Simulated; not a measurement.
# Mn2Se4Cs4, a composed functional: a self-consistent calculation at fixed positions

Program: an electronic-structure code (development build), plane waves with its own PAW datasets. The cell is a slab in vacuum. It was generated, and needn't be a real material.

## Input

Lengths are in Å, energies in eV and positions fractional. Keys for the starting density, mixing and convergence are left out.

```yaml
crystal:
  lattice:
    - [7.45423, 0.0, 0.0]
    - [3.411247, 7.901778, 0.0]
    - [0.0, 0.0, 14.79226]
  atoms:
    - { symbol: Mn, position: [0.992681, 0.94767, 0.091224] }
    - { symbol: Mn, position: [0.089876, 0.789975, 0.30169] }
    - { symbol: Se, position: [0.381671, 0.53665, 0.366763] }
    - { symbol: Se, position: [0.750109, 0.142551, 0.049907] }
    - { symbol: Se, position: [0.125091, 0.018672, 0.228565] }
    - { symbol: Se, position: [0.96444, 0.668313, 0.170939] }
    - { symbol: Cs, position: [0.219157, 0.251692, 0.054029] }
    - { symbol: Cs, position: [0.900724, 0.455703, 0.338888] }
    - { symbol: Cs, position: [0.528285, 0.603159, 0.142471] }
    - { symbol: Cs, position: [0.583982, 0.091744, 0.268562] }
kpoints:
  mp_grid: { grid: [3, 3, 1], shift: [0.0, 0.0, 0.0] }
magnetization:
  spin_polarized: false
scf:
  occupations: { method: fermi_dirac }
  lower_state_search: "off"
hamiltonian:
  pseudopotentials: { kind: paw }
  xc: { exchange: { slater: 0.46, rpbe: 0.54 }, correlation: pbe }
basis:
  ecutwfc: 420
```

## Result

- Free energy: -51668.7001 eV per cell, -5166.8700 eV per atom (its zero depends on the PAW datasets)
- Energy extrapolated to zero smearing: -51668.3601 eV per cell
- Valence electrons: 130
- k-points at the start of the run: 5
- Spin: not polarised

Electrons near each atom are the smooth valence density's integral over a sphere (radii in Å: Mn 1.40, Se 1.40, Cs 1.40). The spheres may overlap, only waves up to 11 Å⁻¹ are summed, and the values aren't ionic charges.

| Atom | Electrons |
|---|---|
| Mn 1 | 14.68 |
| Mn 2 | 14.20 |
| Se 3 | 14.87 |
| Se 4 | 15.30 |
| Se 5 | 15.06 |
| Se 6 | 14.93 |
| Cs 7 | 6.68 |
| Cs 8 | 6.70 |
| Cs 9 | 6.68 |
| Cs 10 | 6.68 |

Long-wave Fourier components of the smooth valence density, as its integral over the cell times exp(-iG·r), in electrons:

| h k l | d, Å | Re | Im |
|---|---|---|---|
| 0 0 1 | 14.792 | 29.5 | -93.1 |
| 0 1 0 | 7.902 | 12.2 | 12.4 |
| 0 0 2 | 7.396 | -23.6 | -18.2 |
| 0 1 1 | 6.970 | 45.8 | -16.7 |
| 0 1 -1 | 6.970 | 7.22 | -4.20 |
| 1 0 0 | 6.844 | 33.6 | -7.22 |
| 1 1 0 | 6.636 | 37.2 | 24.9 |
| 1 0 1 | 6.211 | 6.76 | -11.3 |
| 1 0 -1 | 6.211 | 29.7 | 43.0 |
| 1 1 1 | 6.055 | 20.5 | -17.8 |
| 1 1 -1 | 6.055 | -9.60 | 30.8 |
| 0 1 2 | 5.400 | -1.56 | -49.9 |
| 0 1 -2 | 5.400 | 1.77 | 1.19 |
| 1 0 2 | 5.023 | 1.73 | -4.67 |

This state isn't known to be the ground state.
